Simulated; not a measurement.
# BaSAlTbSi, PBE: a self-consistent calculation at fixed positions

Program: an electronic-structure code (development build), plane waves with its own PAW datasets. The cell is a stack of two films. It was generated, and needn't be a real material.

## Input

Lengths are in Å, energies in eV and positions fractional. Keys for the starting density, mixing and convergence are left out.

```yaml
crystal:
  lattice:
    - [4.557505, -0.028373, -0.038855]
    - [2.303325, -4.058696, 0.017452]
    - [-0.070569, -0.077343, 8.223498]
  atoms:
    - { symbol: Ba, position: [0.244733, 0.719212, 0.301714] }
    - { symbol: S, position: [0.560857, 0.931224, 0.1263] }
    - { symbol: Al, position: [0.129663, 0.471593, 0.62554] }
    - { symbol: Tb, position: [0.84837, 0.075883, 0.893831] }
    - { symbol: Si, position: [0.485183, 0.754672, 0.744562] }
kpoints:
  mp_grid: { grid: [5, 5, 3], shift: [0.5, 0.5, 0.5] }
magnetization:
  spin_polarized: false
scf:
  occupations: { method: fermi_dirac }
  lower_state_search: "off"
hamiltonian:
  pseudopotentials: { kind: paw }
  xc: pbe
basis:
  ecutwfc: 420
```

## Result

- Free energy: -17966.2079 eV per cell, -3593.2416 eV per atom (its zero depends on the PAW datasets)
- Energy extrapolated to zero smearing: -17965.7572 eV per cell
- Valence electrons: 42
- k-points at the start of the run: 38
- Spin: not polarised

Electrons near each atom are the smooth valence density's integral over a sphere (radii in Å: Ba 1.40, S 1.32, Al 1.40, Tb 1.40, Si 1.40). The spheres may overlap, only waves up to 11 Å⁻¹ are summed, and the values aren't ionic charges.

| Atom | Electrons |
|---|---|
| Ba 1 | 7.48 |
| S 2 | 5.44 |
| Al 3 | 1.86 |
| Tb 4 | 16.90 |
| Si 5 | 3.14 |

Long-wave Fourier components of the smooth valence density, as its integral over the cell times exp(-iG·r), in electrons:

| h k l | d, Å | Re | Im |
|---|---|---|---|
| 0 0 1 | 8.222 | 13.0 | 4.16 |
| 0 0 2 | 4.111 | -3.08 | 11.7 |
| 0 1 0 | 4.044 | 13.9 | 2.31 |
| 1 1 0 | 3.991 | 12.6 | 6.12 |
| 1 0 0 | 3.949 | 3.39 | 6.53 |
| 0 1 1 | 3.656 | 20.2 | 0.09 |
| 0 1 -1 | 3.602 | 4.85 | -10.3 |
| 1 1 -1 | 3.599 | 7.39 | -1.27 |
| 1 0 -1 | 3.594 | 12.6 | 5.58 |
| 1 1 1 | 3.582 | 4.25 | 9.16 |
| 1 0 1 | 3.526 | -6.04 | 16.8 |
| 0 1 2 | 2.910 | 6.93 | 2.68 |
| 1 0 -2 | 2.883 | 8.76 | -3.76 |
| 1 1 -2 | 2.872 | 5.25 | -12.7 |

This state isn't known to be the ground state.
